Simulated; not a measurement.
# Ir3, PBE: a self-consistent calculation at fixed positions

Program: an electronic-structure code (development build), plane waves with its own PAW datasets. The cell is a crystal's, with a point defect. It was generated, and needn't be a real material.

## Input

Lengths are in Å, energies in eV and positions fractional. Keys for the starting density, mixing and convergence are left out.

```yaml
crystal:
  lattice:
    - [-1.956724, 0.003563, 1.940196]
    - [1.971091, -3.894404, 1.947438]
    - [1.978094, 3.908533, 1.968692]
  atoms:
    - { symbol: Ir, position: [0.044425, 0.097652, 0.074592] }
    - { symbol: Ir, position: [0.94664, 0.51985, 0.417724] }
    - { symbol: Ir, position: [0.54588, 0.022729, 0.558194] }
kpoints:
  mp_grid: { grid: [6, 4, 4], shift: [0.0, 0.5, 0.0] }
magnetization:
  spin_polarized: false
scf:
  occupations: { method: fermi_dirac }
  lower_state_search: "off"
hamiltonian:
  pseudopotentials: { kind: paw }
  xc: pbe
basis:
  ecutwfc: 420
```

## Result

- Free energy: -35802.7331 eV per cell, -11934.2444 eV per atom (its zero depends on the PAW datasets)
- Energy extrapolated to zero smearing: -35802.6520 eV per cell
- Valence electrons: 51
- k-points at the start of the run: 48
- Spin: not polarised

Electrons near each atom are the smooth valence density's integral over a sphere (radii in Å: Ir 1.40). The spheres may overlap, only waves up to 11 Å⁻¹ are summed, and the values aren't ionic charges.

| Atom | Electrons |
|---|---|
| Ir 1 | 16.17 |
| Ir 2 | 16.20 |
| Ir 3 | 15.90 |

Long-wave Fourier components of the smooth valence density, as its integral over the cell times exp(-iG·r), in electrons:

| h k l | d, Å | Re | Im |
|---|---|---|---|
| 0 0 1 | 4.540 | -12.0 | -7.77 |
| 0 1 0 | 4.518 | 10.7 | -7.84 |
| 0 1 -1 | 3.901 | 9.82 | -11.7 |
| 0 1 1 | 2.781 | 4.72 | -0.20 |
| 1 0 0 | 2.756 | 8.47 | 3.09 |
| 1 -1 0 | 2.361 | -6.98 | 0.42 |
| 1 0 -1 | 2.361 | 7.33 | 3.41 |
| 0 1 -2 | 2.361 | 10.2 | 13.3 |
| 0 2 -1 | 2.351 | -7.33 | -0.74 |
| 1 0 1 | 2.350 | 6.35 | -15.0 |
| 1 1 0 | 2.344 | -9.27 | -4.30 |
| 0 0 2 | 2.270 | 12.8 | -4.31 |
| 0 2 0 | 2.259 | 15.8 | -10.2 |
| 1 -1 1 | 2.253 | 16.7 | 1.43 |

This state isn't known to be the ground state.
